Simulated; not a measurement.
# Se2Sc2, PBE: a self-consistent calculation at fixed positions

Program: an electronic-structure code (development build), plane waves with its own PAW datasets. The cell is strained, with displaced atoms. It was generated, and needn't be a real material.

## Input

Lengths are in Å, energies in eV and positions fractional. Keys for the starting density, mixing and convergence are left out.

```yaml
crystal:
  lattice:
    - [-2.756288, -0.003405, 2.722383]
    - [2.778725, 0.017176, 2.744821]
    - [0.020581, 5.466841, 0.013771]
  atoms:
    - { symbol: Se, position: [0.988992, 0.00031, 0.505875] }
    - { symbol: Se, position: [0.492818, 0.474889, 0.996472] }
    - { symbol: Sc, position: [0.011523, 0.965673, 0.006378] }
    - { symbol: Sc, position: [0.480633, 0.504364, 0.499997] }
kpoints:
  mp_grid: { grid: [5, 5, 4], shift: [0.0, 0.5, 0.5] }
magnetization:
  spin_polarized: false
scf:
  occupations: { method: methfessel_paxton, width: 0.036 }
  lower_state_search: "off"
hamiltonian:
  pseudopotentials: { kind: paw }
  xc: pbe
basis:
  ecutwfc: 420
```

## Result

- Free energy: -15216.1139 eV per cell, -3804.0285 eV per atom (its zero depends on the PAW datasets)
- Energy extrapolated to zero smearing: -15216.1138 eV per cell
- Valence electrons: 54
- k-points at the start of the run: 50
- Spin: not polarised

Electrons near each atom are the smooth valence density's integral over a sphere (radii in Å: Se 1.40, Sc 1.40). The spheres may overlap, only waves up to 11 Å⁻¹ are summed, and the values aren't ionic charges.

| Atom | Electrons |
|---|---|
| Se 1 | 15.26 |
| Se 2 | 15.26 |
| Sc 3 | 9.57 |
| Sc 4 | 9.56 |

Long-wave Fourier components of the smooth valence density, as the integral over the cell of the density times exp(-iG·r), in electrons:

| h k l | d, Å | Re | Im |
|---|---|---|---|
| 0 0 1 | 5.467 | 0.00 | 0.47 |
| 0 1 0 | 3.905 | -0.02 | -0.14 |
| 1 0 0 | 3.874 | 0.02 | -1.20 |
| 0 1 1 | 3.191 | -9.31 | -0.61 |
| 0 1 -1 | 3.165 | -9.49 | -0.42 |
| 1 0 -1 | 3.163 | -9.36 | -0.87 |
| 1 0 1 | 3.158 | -9.43 | -1.07 |
| 1 -1 0 | 2.767 | 32.0 | -1.23 |
| 1 1 0 | 2.733 | 31.7 | 4.12 |
| 0 0 2 | 2.733 | 32.0 | -0.77 |
| 1 -1 -1 | 2.477 | -0.14 | -4.38 |
| 1 -1 1 | 2.462 | -0.26 | -3.65 |
| 1 1 1 | 2.450 | -0.24 | 1.86 |
| 1 1 -1 | 2.440 | -0.16 | 1.16 |

This state isn't known to be the ground state.
